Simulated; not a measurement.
# Pt4In2Sr4, a composed functional: a self-consistent calculation at fixed positions

Program: an electronic-structure code (development build), plane waves with its own PAW datasets. The cell is a known structure type with other elements put in, at an estimated volume, with no exact symmetry. It was generated, and needn't be a real material.

## Input

Lengths are in Å, energies in eV and positions fractional. Keys for the starting density, mixing and convergence are left out.

```yaml
crystal:
  lattice:
    - [4.91345643, 2.9329724, -0.08135795]
    - [4.97288909, -3.03485239, 0.12296171]
    - [1.78868722, 0.2569969, -7.89212196]
  atoms:
    - { symbol: Pt, position: [0.28227, 0.997043, 0.976949] }
    - { symbol: Pt, position: [0.980832, 0.658881, 0.497394] }
    - { symbol: Pt, position: [0.709421, 0.96343, 0.017532] }
    - { symbol: Pt, position: [0.108353, 0.262281, 0.457533] }
    - { symbol: In, position: [0.081462, 0.854926, 0.751803] }
    - { symbol: In, position: [0.857054, 0.098957, 0.283536] }
    - { symbol: Sr, position: [0.468703, 0.246506, 0.60344] }
    - { symbol: Sr, position: [0.823495, 0.480975, 0.854597] }
    - { symbol: Sr, position: [0.531214, 0.75684, 0.343641] }
    - { symbol: Sr, position: [0.184901, 0.466936, 0.143493] }
kpoints:
  mp_grid: { grid: [4, 4, 3], shift: [0.0, 0.0, 0.5] }
magnetization:
  spin_polarized: false
scf:
  occupations: { method: fermi_dirac }
  lower_state_search: "off"
hamiltonian:
  pseudopotentials: { kind: paw }
  xc:
    exchange: { pbe: { weight: 1.0, kappa: 0.823, mu: 0.2782 } }
    correlation: pbesol
basis:
  ecutwfc: 420
```

## Result

- Free energy: -76172.6355 eV per cell, -7617.2635 eV per atom (its zero depends on the PAW datasets)
- Energy extrapolated to zero smearing: -76172.5603 eV per cell
- Valence electrons: 138
- k-points at the start of the run: 26
- Spin: not polarised

Electrons near each atom are the smooth valence density's integral over a sphere (radii in Å: Pt 1.40, In 1.40, Sr 1.40). The spheres may overlap, only waves up to 11 Å⁻¹ are summed, and the values aren't ionic charges.

| Atom | Electrons |
|---|---|
| Pt 1 | 17.08 |
| Pt 2 | 17.61 |
| Pt 3 | 17.17 |
| Pt 4 | 17.68 |
| In 5 | 11.65 |
| In 6 | 11.66 |
| Sr 7 | 8.31 |
| Sr 8 | 8.16 |
| Sr 9 | 8.23 |
| Sr 10 | 8.25 |

Long-wave Fourier components of the smooth valence density, as its integral over the cell times exp(-iG·r), in electrons:

| h k l | d, Å | Re | Im |
|---|---|---|---|
| 0 0 1 | 7.886 | -3.07 | -5.77 |
| 0 1 0 | 5.149 | 21.7 | 1.18 |
| 1 0 0 | 4.991 | 27.2 | -4.95 |
| 1 1 0 | 4.823 | -19.5 | 5.19 |
| 1 0 1 | 4.586 | -14.2 | 6.61 |
| 1 1 1 | 4.584 | 5.36 | -0.34 |
| 0 1 1 | 4.428 | 19.0 | 5.63 |
| 0 1 -1 | 4.203 | 33.5 | 7.69 |
| 0 0 2 | 3.943 | 29.3 | 11.9 |
| 1 0 -1 | 3.925 | -24.9 | 3.90 |
| 1 1 -1 | 3.765 | 5.70 | -8.55 |
| 1 1 2 | 3.443 | -8.48 | -0.09 |
| 1 0 2 | 3.388 | -1.79 | 0.17 |
| 0 1 2 | 3.220 | 4.60 | 0.64 |

This state isn't known to be the ground state.
